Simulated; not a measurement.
# Os4Th2, a composed functional: a self-consistent calculation at fixed positions

Program: an electronic-structure code (development build), plane waves with its own PAW datasets. The cell matches entry 1539218 of the Crystallography Open Database, at 0.991 times its volume per atom.

## Input

Lengths are in Å, energies in eV and positions fractional. Keys for the starting density, mixing and convergence are left out.

```yaml
crystal:
  lattice:
    - [0.0, 3.84014792, 3.84014792]
    - [3.84014792, 0.0, 3.84014792]
    - [3.84014792, 3.84014792, 0.0]
  atoms:
    - { symbol: Os, position: [0.625, 0.625, 0.625] }
    - { symbol: Os, position: [0.125, 0.625, 0.625] }
    - { symbol: Os, position: [0.625, 0.625, 0.125] }
    - { symbol: Os, position: [0.625, 0.125, 0.625] }
    - { symbol: Th, position: [0.0, 0.0, 0.0] }
    - { symbol: Th, position: [0.25, 0.25, 0.25] }
kpoints:
  mp_grid: { grid: [4, 4, 4], shift: [0.0, 0.0, 0.0] }
magnetization:
  spin_polarized: false
scf:
  occupations: { method: fermi_dirac }
  lower_state_search: "off"
hamiltonian:
  pseudopotentials: { kind: paw }
  xc:
    exchange: { pbe: { weight: 1.0, kappa: 1.018, mu: 0.219 } }
    correlation: pbe
basis:
  ecutwfc: 420
```

## Result

- Free energy: -72038.7962 eV per cell, -12006.4660 eV per atom (its zero depends on the PAW datasets)
- Energy extrapolated to zero smearing: -72038.7103 eV per cell
- Valence electrons: 88
- k-points at the start of the run: 8
- Spin: not polarised

Electrons near each atom are the smooth valence density's integral over a sphere (radii in Å: Os 1.40, Th 1.40). The spheres may overlap, only waves up to 11 Å⁻¹ are summed, and the values aren't ionic charges.

| Atom | Electrons |
|---|---|
| Os 1 | 14.99 |
| Os 2 | 14.99 |
| Os 3 | 14.99 |
| Os 4 | 14.99 |
| Th 5 | 8.74 |
| Th 6 | 8.74 |

Long-wave Fourier components of the smooth valence density, as its integral over the cell times exp(-iG·r), in electrons:

| h k l | d, Å | Re | Im |
|---|---|---|---|
| 0 1 0 | 4.434 | -10.3 | 10.3 |
| 1 0 0 | 4.434 | -10.3 | 10.3 |
| 1 1 1 | 4.434 | -10.3 | -10.3 |
| 0 0 1 | 4.434 | -10.3 | 10.3 |
| 1 2 1 | 2.715 | 5.94 | 0.00 |
| 2 1 1 | 2.715 | 5.94 | 0.00 |
| 0 1 -1 | 2.715 | 5.94 | 0.00 |
| 1 0 -1 | 2.715 | 5.94 | 0.00 |
| 1 1 2 | 2.715 | 5.94 | 0.00 |
| 1 -1 0 | 2.715 | 5.94 | 0.00 |
| 0 2 1 | 2.316 | 11.2 | 11.2 |
| 1 2 2 | 2.316 | 11.2 | -11.2 |
| 2 0 1 | 2.316 | 11.2 | 11.2 |
| 2 1 2 | 2.316 | 11.2 | -11.2 |

This state isn't known to be the ground state.
